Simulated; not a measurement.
# Sm2Ge4Cd3Ag, r2SCAN: a self-consistent calculation at fixed positions

Program: an electronic-structure code (development build), plane waves with its own PAW datasets. The cell is a crystal's, with a point defect. It was generated, and needn't be a real material.

## Input

Lengths are in Å, energies in eV and positions fractional. Keys for the starting density, mixing and convergence are left out.

```yaml
crystal:
  lattice:
    - [-1.877266, 2.477127, 5.740909]
    - [4.359248, 0.108442, 0.194583]
    - [0.216885, 9.359484, 0.300305]
  atoms:
    - { symbol: Sm, position: [0.008705, 0.000436, 0.996386] }
    - { symbol: Sm, position: [0.975246, 0.998304, 0.500295] }
    - { symbol: Ge, position: [0.783023, 0.366367, 0.311156] }
    - { symbol: Ge, position: [0.78847, 0.396588, 0.811022] }
    - { symbol: Ge, position: [0.210862, 0.616007, 0.191482] }
    - { symbol: Ge, position: [0.220503, 0.624021, 0.692988] }
    - { symbol: Cd, position: [0.498708, 0.25726, 0.625235] }
    - { symbol: Cd, position: [0.500879, 0.250463, 0.128534] }
    - { symbol: Cd, position: [0.506253, 0.76148, 0.87205] }
    - { symbol: Ag, position: [0.485461, 0.746225, 0.377744] }
kpoints:
  mp_grid: { grid: [3, 4, 2], shift: [0.0, 0.0, 0.5] }
magnetization:
  spin_polarized: false
scf:
  occupations: { method: fermi_dirac }
  lower_state_search: standard
hamiltonian:
  pseudopotentials: { kind: paw }
  xc: r2scan
basis:
  ecutwfc: 500
```

## Result

- Free energy: -66129.7946 eV per cell, -6612.9795 eV per atom (its zero depends on the PAW datasets)
- Energy extrapolated to zero smearing: -66129.6541 eV per cell
- Valence electrons: 167
- k-points at the start of the run: 12
- Spin: not polarised

Electrons near each atom are the smooth valence density's integral over a sphere (radii in Å: Sm 1.40, Ge 1.40, Cd 1.40, Ag 1.40). The spheres may overlap, only waves up to 11 Å⁻¹ are summed, and the values aren't ionic charges.

| Atom | Electrons |
|---|---|
| Sm 1 | 13.61 |
| Sm 2 | 13.60 |
| Ge 3 | 12.96 |
| Ge 4 | 12.99 |
| Ge 5 | 12.97 |
| Ge 6 | 12.99 |
| Cd 7 | 18.81 |
| Cd 8 | 18.77 |
| Cd 9 | 18.81 |
| Ag 10 | 18.03 |

Long-wave Fourier components of the smooth valence density, as its integral over the cell times exp(-iG·r), in electrons:

| h k l | d, Å | Re | Im |
|---|---|---|---|
| 0 0 1 | 8.467 | -0.01 | 1.22 |
| 1 0 1 | 6.107 | -0.46 | -1.93 |
| 1 0 0 | 5.738 | -33.0 | 0.38 |
| 1 0 2 | 4.421 | -13.6 | 3.42 |
| 0 0 2 | 4.234 | -11.9 | 0.38 |
| 0 1 0 | 4.182 | -10.8 | -0.52 |
| 1 0 -1 | 4.022 | 1.50 | -0.08 |
| 0 1 1 | 4.019 | -2.24 | 0.60 |
| 1 -1 0 | 3.952 | -16.0 | 0.22 |
| 1 -1 1 | 3.789 | 0.12 | -0.09 |
| 0 1 -1 | 3.529 | 3.59 | 0.89 |
| 1 -1 -1 | 3.405 | 0.09 | -3.94 |
| 0 1 2 | 3.252 | 3.12 | 1.43 |
| 1 1 1 | 3.189 | -0.69 | -5.17 |

This state isn't known to be the ground state.
